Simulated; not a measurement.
# PtSnZr, r2SCAN: a self-consistent calculation at fixed positions

Program: an electronic-structure code (development build), plane waves with its own PAW datasets. The cell is a known structure type with other elements put in, at an estimated volume. It was generated, and needn't be a real material.

## Input

Lengths are in Å, energies in eV and positions fractional. Keys for the starting density, mixing and convergence are left out.

```yaml
crystal:
  lattice:
    - [0.0, 3.107805, 3.107805]
    - [3.107805, 0.0, 3.107805]
    - [3.107805, 3.107805, 0.0]
  atoms:
    - { symbol: Pt, position: [0.5, 0.5, 0.5] }
    - { symbol: Sn, position: [0.25, 0.25, 0.25] }
    - { symbol: Zr, position: [0.0, 0.0, 0.0] }
kpoints:
  mp_grid: { grid: [5, 5, 5], shift: [0.0, 0.0, 0.0] }
magnetization:
  spin_polarized: false
scf:
  occupations: { method: fermi_dirac, width: 0.0172 }
  lower_state_search: "off"
hamiltonian:
  pseudopotentials: { kind: paw }
  xc: r2scan
basis:
  ecutwfc: 500
```

## Result

- Free energy: -22771.2110 eV per cell, -7590.4037 eV per atom (its zero depends on the PAW datasets)
- Energy extrapolated to zero smearing: -22771.2099 eV per cell
- Valence electrons: 44
- k-points at the start of the run: 10
- Spin: not polarised

Electrons near each atom are the smooth valence density's integral over a sphere (radii in Å: Pt 1.40, Sn 1.40, Zr 1.40). The spheres may overlap, only waves up to 11 Å⁻¹ are summed, and the values aren't ionic charges.

| Atom | Electrons |
|---|---|
| Pt 1 | 17.15 |
| Sn 2 | 12.88 |
| Zr 3 | 10.11 |

Long-wave Fourier components of the smooth valence density, as its integral over the cell times exp(-iG·r), in electrons:

| h k l | d, Å | Re | Im |
|---|---|---|---|
| 0 0 1 | 3.589 | -5.54 | -9.36 |
| 0 1 0 | 3.589 | -5.54 | -9.36 |
| 1 0 0 | 3.589 | -5.54 | -9.36 |
| 1 1 1 | 3.589 | -5.54 | 9.36 |
| 0 1 1 | 3.108 | 8.88 | 0.00 |
| 1 0 1 | 3.108 | 8.88 | 0.00 |
| 1 1 0 | 3.108 | 8.88 | 0.00 |
| 0 1 -1 | 2.197 | 17.1 | 0.00 |
| 1 0 -1 | 2.197 | 17.1 | 0.00 |
| 1 1 2 | 2.197 | 17.1 | 0.00 |
| 1 2 1 | 2.197 | 17.1 | 0.00 |
| 1 -1 0 | 2.197 | 17.1 | 0.00 |
| 2 1 1 | 2.197 | 17.1 | 0.00 |
| 0 1 2 | 1.874 | -2.81 | 4.68 |

This state isn't known to be the ground state.
